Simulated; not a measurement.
# Ge8Sm4Li4, a composed functional: a self-consistent calculation at fixed positions

Program: an electronic-structure code (development build), plane waves with its own PAW datasets. The cell is strained, with displaced atoms. It was generated, and needn't be a real material.

## Input

Lengths are in Å, energies in eV and positions fractional. Keys for the starting density, mixing and convergence are left out.

```yaml
crystal:
  lattice:
    - [7.947732, -0.117612, 0.048635]
    - [-0.059101, 3.897517, 0.020634]
    - [0.065927, 0.05566, 10.689893]
  atoms:
    - { symbol: Ge, position: [0.210569, 0.234442, 0.07825] }
    - { symbol: Ge, position: [0.286715, 0.754887, 0.552753] }
    - { symbol: Ge, position: [0.733884, 0.225489, 0.434717] }
    - { symbol: Ge, position: [0.775553, 0.721839, 0.937901] }
    - { symbol: Ge, position: [0.159346, 0.257777, 0.685459] }
    - { symbol: Ge, position: [0.364635, 0.760114, 0.176787] }
    - { symbol: Ge, position: [0.65831, 0.230912, 0.820671] }
    - { symbol: Ge, position: [0.840535, 0.762709, 0.307393] }
    - { symbol: Sm, position: [0.134661, 0.20288, 0.36741] }
    - { symbol: Sm, position: [0.356668, 0.776154, 0.869845] }
    - { symbol: Sm, position: [0.627723, 0.25281, 0.13959] }
    - { symbol: Sm, position: [0.877366, 0.759899, 0.635304] }
    - { symbol: Li, position: [0.486239, 0.250308, 0.601756] }
    - { symbol: Li, position: [0.023661, 0.731086, 0.123759] }
    - { symbol: Li, position: [0.977466, 0.210906, 0.897823] }
    - { symbol: Li, position: [0.520968, 0.7625, 0.399748] }
kpoints:
  mp_grid: { grid: [3, 5, 2], shift: [0.5, 0.0, 0.5] }
magnetization:
  spin_polarized: false
scf:
  occupations: { method: fermi_dirac }
  lower_state_search: "off"
hamiltonian:
  pseudopotentials: { kind: paw }
  xc: { exchange: { slater: 0.18, pbe: 0.82 }, correlation: pbe }
basis:
  ecutwfc: 420
```

## Result

- Free energy: -67786.7198 eV per cell, -4236.6700 eV per atom (its zero depends on the PAW datasets)
- Energy extrapolated to zero smearing: -67785.0691 eV per cell
- Valence electrons: 188
- k-points at the start of the run: 15
- Spin: not polarised

Electrons near each atom are the smooth valence density's integral over a sphere (radii in Å: Ge 1.40, Sm 1.40, Li 1.40). The spheres may overlap, only waves up to 11 Å⁻¹ are summed, and the values aren't ionic charges.

| Atom | Electrons |
|---|---|
| Ge 1 | 13.07 |
| Ge 2 | 13.02 |
| Ge 3 | 13.05 |
| Ge 4 | 13.03 |
| Ge 5 | 13.00 |
| Ge 6 | 13.07 |
| Ge 7 | 13.03 |
| Ge 8 | 13.06 |
| Sm 9 | 13.70 |
| Sm 10 | 13.66 |
| Sm 11 | 13.71 |
| Sm 12 | 13.66 |
| Li 13 | 2.88 |
| Li 14 | 2.98 |
| Li 15 | 2.92 |
| Li 16 | 2.94 |

Long-wave Fourier components of the smooth valence density, as its integral over the cell times exp(-iG·r), in electrons:

| h k l | d, Å | Re | Im |
|---|---|---|---|
| 0 0 1 | 10.689 | 0.52 | -3.07 |
| 1 0 0 | 7.945 | 0.23 | 0.08 |
| 1 0 1 | 6.415 | -18.9 | 2.63 |
| 1 0 -1 | 6.338 | -20.1 | -0.37 |
| 0 0 2 | 5.344 | -3.08 | -1.10 |
| 1 0 2 | 4.460 | -28.8 | -1.08 |
| 1 0 -2 | 4.409 | 26.9 | -2.19 |
| 2 0 0 | 3.972 | -51.7 | 1.35 |
| 0 1 0 | 3.896 | 9.42 | 0.36 |
| 2 0 1 | 3.739 | -1.37 | -3.91 |
| 2 0 -1 | 3.708 | 2.07 | -1.03 |
| 0 1 1 | 3.673 | -5.72 | -1.85 |
| 0 1 -1 | 3.648 | -0.79 | 3.12 |
| 0 0 3 | 3.563 | -6.55 | 0.38 |

This state isn't known to be the ground state.
